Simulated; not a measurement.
# K2Sn2Sb2, r2SCAN: a self-consistent calculation at fixed positions

Program: an electronic-structure code (development build), plane waves with its own PAW datasets. The cell is strained, with displaced atoms. It was generated, and needn't be a real material.

## Input

Lengths are in Å, energies in eV and positions fractional. Keys for the starting density, mixing and convergence are left out.

```yaml
crystal:
  lattice:
    - [2.065536, 3.651473, -0.025137]
    - [-2.128687, 3.687933, -0.008038]
    - [-0.051654, -0.057861, 12.743415]
  atoms:
    - { symbol: K, position: [0.23161, 0.456765, 0.712289] }
    - { symbol: K, position: [0.647658, 0.678061, 0.210751] }
    - { symbol: Sn, position: [0.072626, 0.974815, 0.005095] }
    - { symbol: Sn, position: [0.023702, 0.991674, 0.503391] }
    - { symbol: Sb, position: [0.363743, 0.302556, 0.380945] }
    - { symbol: Sb, position: [0.659676, 0.706254, 0.893637] }
kpoints:
  mp_grid: { grid: [5, 5, 2], shift: [0.0, 0.0, 0.5] }
magnetization:
  spin_polarized: false
scf:
  occupations: { method: fermi_dirac }
  lower_state_search: "off"
hamiltonian:
  pseudopotentials: { kind: paw }
  xc: r2scan
basis:
  ecutwfc: 500
```

## Result

- Free energy: -28162.0872 eV per cell, -4693.6812 eV per atom (its zero depends on the PAW datasets)
- Energy extrapolated to zero smearing: -28162.0852 eV per cell
- Valence electrons: 76
- k-points at the start of the run: 25
- Spin: not polarised

Electrons near each atom are the smooth valence density's integral over a sphere (radii in Å: K 1.40, Sn 1.40, Sb 1.40). The spheres may overlap, only waves up to 11 Å⁻¹ are summed, and the values aren't ionic charges.

| Atom | Electrons |
|---|---|
| K 1 | 7.87 |
| K 2 | 7.88 |
| Sn 3 | 12.33 |
| Sn 4 | 12.23 |
| Sb 5 | 13.22 |
| Sb 6 | 13.30 |

Long-wave Fourier components of the smooth valence density, as the integral over the cell of the density times exp(-iG·r), in electrons:

| h k l | d, Å | Re | Im |
|---|---|---|---|
| 0 0 1 | 12.743 | 0.82 | -1.02 |
| 0 0 2 | 6.371 | 14.8 | 17.5 |
| 0 0 3 | 4.248 | 2.07 | 0.94 |
| 1 1 0 | 3.669 | 1.61 | -2.28 |
| 0 1 0 | 3.669 | 4.55 | 5.89 |
| 1 0 0 | 3.614 | 2.79 | -5.75 |
| 1 1 -1 | 3.534 | -2.54 | -16.3 |
| 0 1 1 | 3.528 | -5.20 | 14.7 |
| 0 1 -1 | 3.523 | 6.86 | 19.7 |
| 1 1 1 | 3.517 | -1.58 | -17.0 |
| 1 0 -1 | 3.488 | -0.59 | 7.02 |
| 1 0 1 | 3.466 | -1.84 | 16.9 |
| 1 1 -2 | 3.192 | 20.4 | 5.15 |
| 0 0 4 | 3.186 | 5.35 | 12.2 |

This state isn't known to be the ground state.
